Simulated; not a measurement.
# O8Ag2La2Be2, r2SCAN: a self-consistent calculation at fixed positions

Program: an electronic-structure code (development build), plane waves with its own PAW datasets. The cell is a known structure type with other elements put in, at an estimated volume. It was generated, and needn't be a real material.

## Input

Lengths are in Å, energies in eV and positions fractional. Keys for the starting density, mixing and convergence are left out.

```yaml
crystal:
  lattice:
    - [3.71217, 0.0, 0.0]
    - [0.0, 3.71217, 0.0]
    - [0.0, 0.0, 13.151398]
  atoms:
    - { symbol: O, position: [0.0, 0.0, 0.241] }
    - { symbol: O, position: [0.5, 0.5, 0.241] }
    - { symbol: O, position: [0.5, 0.5, 0.759] }
    - { symbol: O, position: [0.0, 0.0, 0.759] }
    - { symbol: Ag, position: [0.0, 0.5, 0.5806] }
    - { symbol: Ag, position: [0.5, 0.0, 0.4194] }
    - { symbol: La, position: [0.0, 0.5, 0.8908] }
    - { symbol: La, position: [0.5, 0.0, 0.1092] }
    - { symbol: Be, position: [0.0, 0.5, 0.276] }
    - { symbol: Be, position: [0.5, 0.0, 0.724] }
    - { symbol: O, position: [0.0, 0.5, 0.077] }
    - { symbol: O, position: [0.5, 0.0, 0.923] }
    - { symbol: O, position: [0.0, 0.5, 0.404] }
    - { symbol: O, position: [0.5, 0.0, 0.596] }
kpoints:
  mp_grid: { grid: [5, 5, 2], shift: [0.5, 0.5, 0.0] }
magnetization:
  spin_polarized: false
scf:
  occupations: { method: gaussian, width: 0.0485 }
  lower_state_search: "off"
hamiltonian:
  pseudopotentials: { kind: paw }
  xc: r2scan
basis:
  ecutwfc: 500
```

## Result

- Free energy: -32475.4388 eV per cell, -2319.6742 eV per atom (its zero depends on the PAW datasets)
- Energy extrapolated to zero smearing: -32475.4231 eV per cell
- Valence electrons: 112
- k-points at the start of the run: 12
- Spin: not polarised

Electrons near each atom are the smooth valence density's integral over a sphere (radii in Å: O 0.95, Ag 1.40, La 1.40, Be 1.31). The spheres may overlap, only waves up to 11 Å⁻¹ are summed, and the values aren't ionic charges.

| Atom | Electrons |
|---|---|
| O 1 | 5.57 |
| O 2 | 5.57 |
| O 3 | 5.57 |
| O 4 | 5.57 |
| Ag 5 | 17.68 |
| Ag 6 | 17.68 |
| La 7 | 8.19 |
| La 8 | 8.19 |
| Be 9 | 2.68 |
| Be 10 | 2.68 |
| O 11 | 5.63 |
| O 12 | 5.63 |
| O 13 | 5.51 |
| O 14 | 5.51 |

Long-wave Fourier components of the smooth valence density, as its integral over the cell times exp(-iG·r), in electrons:

| h k l | d, Å | Re | Im |
|---|---|---|---|
| 0 0 1 | 13.151 | -15.0 | 0.00 |
| 0 0 2 | 6.576 | 6.68 | 0.00 |
| 0 0 3 | 4.384 | -6.55 | 0.00 |
| 0 1 1 | 3.573 | 0.00 | -8.62 |
| 0 1 -1 | 3.573 | 0.00 | 8.62 |
| 1 0 1 | 3.573 | 0.00 | 8.62 |
| 1 0 -1 | 3.573 | 0.00 | -8.62 |
| 0 0 4 | 3.288 | -11.5 | 0.00 |
| 0 1 2 | 3.233 | 0.00 | 12.3 |
| 0 1 -2 | 3.233 | 0.00 | -12.3 |
| 1 0 2 | 3.233 | 0.00 | -12.3 |
| 1 0 -2 | 3.233 | 0.00 | 12.3 |
| 0 1 3 | 2.833 | 0.00 | -14.2 |
| 0 1 -3 | 2.833 | 0.00 | 14.2 |

This state isn't known to be the ground state.
